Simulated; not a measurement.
# Pt4Sb4Sr4, a composed functional: a self-consistent calculation at fixed positions

Program: an electronic-structure code (development build), plane waves with its own PAW datasets. The cell is a known structure type with other elements put in, at an estimated volume. It was generated, and needn't be a real material.

## Input

Lengths are in Å, energies in eV and positions fractional. Keys for the starting density, mixing and convergence are left out.

```yaml
crystal:
  lattice:
    - [7.833334, 0.0, 0.0]
    - [0.0, 4.825513, 0.0]
    - [0.0, 0.0, 8.197037]
  atoms:
    - { symbol: Pt, position: [0.29831, 0.25, 0.39391] }
    - { symbol: Pt, position: [0.20169, 0.75, 0.89391] }
    - { symbol: Pt, position: [0.79831, 0.25, 0.10609] }
    - { symbol: Pt, position: [0.70169, 0.75, 0.60609] }
    - { symbol: Sb, position: [0.16234, 0.25, 0.07482] }
    - { symbol: Sb, position: [0.33766, 0.75, 0.57482] }
    - { symbol: Sb, position: [0.66234, 0.25, 0.42518] }
    - { symbol: Sb, position: [0.83766, 0.75, 0.92518] }
    - { symbol: Sr, position: [0.0183, 0.25, 0.68232] }
    - { symbol: Sr, position: [0.4817, 0.75, 0.18232] }
    - { symbol: Sr, position: [0.5183, 0.25, 0.81768] }
    - { symbol: Sr, position: [0.9817, 0.75, 0.31768] }
kpoints:
  mp_grid: { grid: [3, 4, 3], shift: [0.0, 0.0, 0.5] }
magnetization:
  spin_polarized: false
scf:
  occupations: { method: gaussian, width: 0.1364 }
  lower_state_search: "off"
hamiltonian:
  pseudopotentials: { kind: paw }
  xc: { exchange: { rpbe: 0.74, pbe: 0.26 }, correlation: pbesol }
basis:
  ecutwfc: 420
```

## Result

- Free energy: -90433.7469 eV per cell, -7536.1456 eV per atom (its zero depends on the PAW datasets)
- Energy extrapolated to zero smearing: -90433.7159 eV per cell
- Valence electrons: 172
- k-points at the start of the run: 12
- Spin: not polarised

Electrons near each atom are the smooth valence density's integral over a sphere (radii in Å: Pt 1.40, Sb 1.40, Sr 1.40). The spheres may overlap, only waves up to 11 Å⁻¹ are summed, and the values aren't ionic charges.

| Atom | Electrons |
|---|---|
| Pt 1 | 16.93 |
| Pt 2 | 16.93 |
| Pt 3 | 16.93 |
| Pt 4 | 16.93 |
| Sb 5 | 13.13 |
| Sb 6 | 13.13 |
| Sb 7 | 13.13 |
| Sb 8 | 13.13 |
| Sr 9 | 8.06 |
| Sr 10 | 8.06 |
| Sr 11 | 8.06 |
| Sr 12 | 8.06 |

Long-wave Fourier components of the smooth valence density, as the integral over the cell of the density times exp(-iG·r), in electrons:

| h k l | d, Å | Re | Im |
|---|---|---|---|
| 1 0 1 | 5.663 | 25.6 | 0.00 |
| 1 0 -1 | 5.663 | 25.6 | 0.00 |
| 0 1 1 | 4.158 | -31.2 | 0.00 |
| 0 1 -1 | 4.158 | 31.2 | 0.00 |
| 0 0 2 | 4.098 | 22.2 | 0.00 |
| 2 0 0 | 3.917 | -39.9 | 0.00 |
| 1 1 1 | 3.673 | 8.22 | 0.00 |
| 1 1 -1 | 3.673 | 8.22 | 0.00 |
| 1 -1 1 | 3.673 | -8.22 | 0.00 |
| 1 -1 -1 | 3.673 | -8.22 | 0.00 |
| 1 0 2 | 3.631 | 17.1 | 0.00 |
| 1 0 -2 | 3.631 | -17.1 | 0.00 |
| 2 0 1 | 3.534 | 5.94 | 0.00 |
| 2 0 -1 | 3.534 | -5.94 | 0.00 |

This state isn't known to be the ground state.
